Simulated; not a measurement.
# Ir3Ga3NEr, r2SCAN: a self-consistent calculation at fixed positions

Program: an electronic-structure code (development build), plane waves with its own PAW datasets. The cell is a stack of two films. It was generated, and needn't be a real material.

## Input

Lengths are in Å, energies in eV and positions fractional. Keys for the starting density, mixing and convergence are left out.

```yaml
crystal:
  lattice:
    - [3.267989, 0.031295, -0.016859]
    - [-0.899929, -2.929671, -0.014838]
    - [-0.064347, 0.079455, 12.390703]
  atoms:
    - { symbol: Ir, position: [0.421443, 0.830385, 0.179433] }
    - { symbol: Ir, position: [0.386354, 0.802877, 0.401408] }
    - { symbol: Ir, position: [0.390103, 0.812736, 0.633178] }
    - { symbol: Ga, position: [0.920518, 0.329415, 0.05972] }
    - { symbol: Ga, position: [0.915653, 0.30075, 0.29049] }
    - { symbol: Ga, position: [0.906486, 0.326909, 0.514448] }
    - { symbol: "N", position: [0.202026, 0.555477, 0.918582] }
    - { symbol: Er, position: [0.86185, 0.904606, 0.799786] }
kpoints:
  mp_grid: { grid: [6, 6, 2], shift: [0.0, 0.5, 0.5] }
magnetization:
  spin_polarized: false
scf:
  occupations: { method: fermi_dirac, width: 0.0349 }
  lower_state_search: standard
hamiltonian:
  pseudopotentials: { kind: paw }
  xc: r2scan
basis:
  ecutwfc: 500
```

## Result

- Free energy: -59697.3668 eV per cell, -7462.1708 eV per atom (its zero depends on the PAW datasets)
- Energy extrapolated to zero smearing: -59697.3304 eV per cell
- Valence electrons: 117
- k-points at the start of the run: 36
- Spin: not polarised

Electrons near each atom are the smooth valence density's integral over a sphere (radii in Å: Ir 1.40, Ga 1.40, N 1.02, Er 1.40). The spheres may overlap, only waves up to 11 Å⁻¹ are summed, and the values aren't ionic charges.

| Atom | Electrons |
|---|---|
| Ir 1 | 16.33 |
| Ir 2 | 16.43 |
| Ir 3 | 16.18 |
| Ga 4 | 12.37 |
| Ga 5 | 13.11 |
| Ga 6 | 12.90 |
| N 7 | 4.70 |
| Er 8 | 20.28 |

Long-wave Fourier components of the smooth valence density, as its integral over the cell times exp(-iG·r), in electrons:

| h k l | d, Å | Re | Im |
|---|---|---|---|
| 0 0 1 | 12.389 | -10.5 | -5.22 |
| 0 0 2 | 6.195 | -9.65 | -1.29 |
| 0 0 3 | 4.130 | -10.5 | -6.67 |
| 1 0 0 | 3.115 | 9.46 | 3.78 |
| 0 0 4 | 3.097 | -3.23 | -12.6 |
| 1 0 -1 | 3.030 | 16.0 | -0.33 |
| 1 0 1 | 3.011 | 2.49 | 12.3 |
| 0 1 0 | 2.921 | 9.05 | 11.8 |
| 0 1 -1 | 2.851 | 10.9 | -13.6 |
| 0 1 1 | 2.834 | -13.3 | 6.63 |
| 1 0 -2 | 2.798 | 8.40 | -14.9 |
| 1 0 2 | 2.767 | -2.46 | 5.17 |
| 0 1 -2 | 2.655 | -15.3 | -16.5 |
| 0 1 2 | 2.628 | -18.6 | -12.0 |

This state isn't known to be the ground state.
